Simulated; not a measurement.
# Zr4Cu2S8, r2SCAN: a self-consistent calculation at fixed positions

Program: an electronic-structure code (development build), plane waves with its own PAW datasets. The cell is strained, with displaced atoms. It was generated, and needn't be a real material.

## Input

Lengths are in Å, energies in eV and positions fractional. Keys for the starting density, mixing and convergence are left out.

```yaml
crystal:
  lattice:
    - [0.158672, 5.205524, 5.022064]
    - [5.348826, -0.045763, 5.226499]
    - [5.079172, 5.140305, 0.223892]
  atoms:
    - { symbol: Zr, position: [0.652575, 0.606042, 0.608996] }
    - { symbol: Zr, position: [0.122367, 0.625808, 0.619156] }
    - { symbol: Zr, position: [0.625375, 0.641977, 0.122099] }
    - { symbol: Zr, position: [0.650075, 0.108511, 0.640739] }
    - { symbol: Cu, position: [0.982269, 0.989759, 0.993676] }
    - { symbol: Cu, position: [0.270453, 0.265548, 0.214996] }
    - { symbol: S, position: [0.382654, 0.352866, 0.370639] }
    - { symbol: S, position: [0.370761, 0.891009, 0.881412] }
    - { symbol: S, position: [0.371047, 0.36149, 0.883112] }
    - { symbol: S, position: [0.914113, 0.376445, 0.832551] }
    - { symbol: S, position: [0.878116, 0.377038, 0.348993] }
    - { symbol: S, position: [0.840388, 0.878657, 0.914007] }
    - { symbol: S, position: [0.358225, 0.850582, 0.376846] }
    - { symbol: S, position: [0.900076, 0.877061, 0.362869] }
kpoints:
  mp_grid: { grid: [3, 3, 3], shift: [0.5, 0.0, 0.0] }
magnetization:
  spin_polarized: false
scf:
  occupations: { method: fermi_dirac }
  lower_state_search: "off"
hamiltonian:
  pseudopotentials: { kind: paw }
  xc: r2scan
basis:
  ecutwfc: 500
```

## Result

- Free energy: -37307.1843 eV per cell, -2664.7989 eV per atom (its zero depends on the PAW datasets)
- Energy extrapolated to zero smearing: -37307.0969 eV per cell
- Valence electrons: 134
- k-points at the start of the run: 14
- Spin: not polarised

Electrons near each atom are the smooth valence density's integral over a sphere (radii in Å: Zr 1.40, Cu 1.40, S 1.32). The spheres may overlap, only waves up to 11 Å⁻¹ are summed, and the values aren't ionic charges.

| Atom | Electrons |
|---|---|
| Zr 1 | 9.92 |
| Zr 2 | 10.28 |
| Zr 3 | 10.29 |
| Zr 4 | 10.10 |
| Cu 5 | 19.13 |
| Cu 6 | 19.26 |
| S 7 | 5.49 |
| S 8 | 5.51 |
| S 9 | 5.91 |
| S 10 | 5.58 |
| S 11 | 5.62 |
| S 12 | 5.90 |
| S 13 | 5.67 |
| S 14 | 5.63 |

Long-wave Fourier components of the smooth valence density, as its integral over the cell times exp(-iG·r), in electrons:

| h k l | d, Å | Re | Im |
|---|---|---|---|
| 0 1 0 | 6.103 | 3.41 | -2.71 |
| 1 1 1 | 6.034 | 0.56 | 7.61 |
| 1 0 0 | 5.779 | 4.99 | -1.12 |
| 0 0 1 | 5.683 | 8.75 | -4.48 |
| 1 0 1 | 5.195 | -3.96 | 1.45 |
| 0 1 1 | 5.120 | 5.73 | -0.19 |
| 1 1 0 | 4.999 | -2.41 | 7.02 |
| 1 2 1 | 3.738 | 31.2 | -1.58 |
| 1 -1 0 | 3.687 | 31.2 | 0.67 |
| 2 1 1 | 3.611 | 29.7 | -0.57 |
| 1 1 2 | 3.607 | 30.0 | 8.40 |
| 0 1 -1 | 3.593 | 30.6 | -4.71 |
| 1 0 -1 | 3.435 | 28.7 | -5.24 |
| 0 2 1 | 3.178 | 21.9 | 31.0 |

This state isn't known to be the ground state.
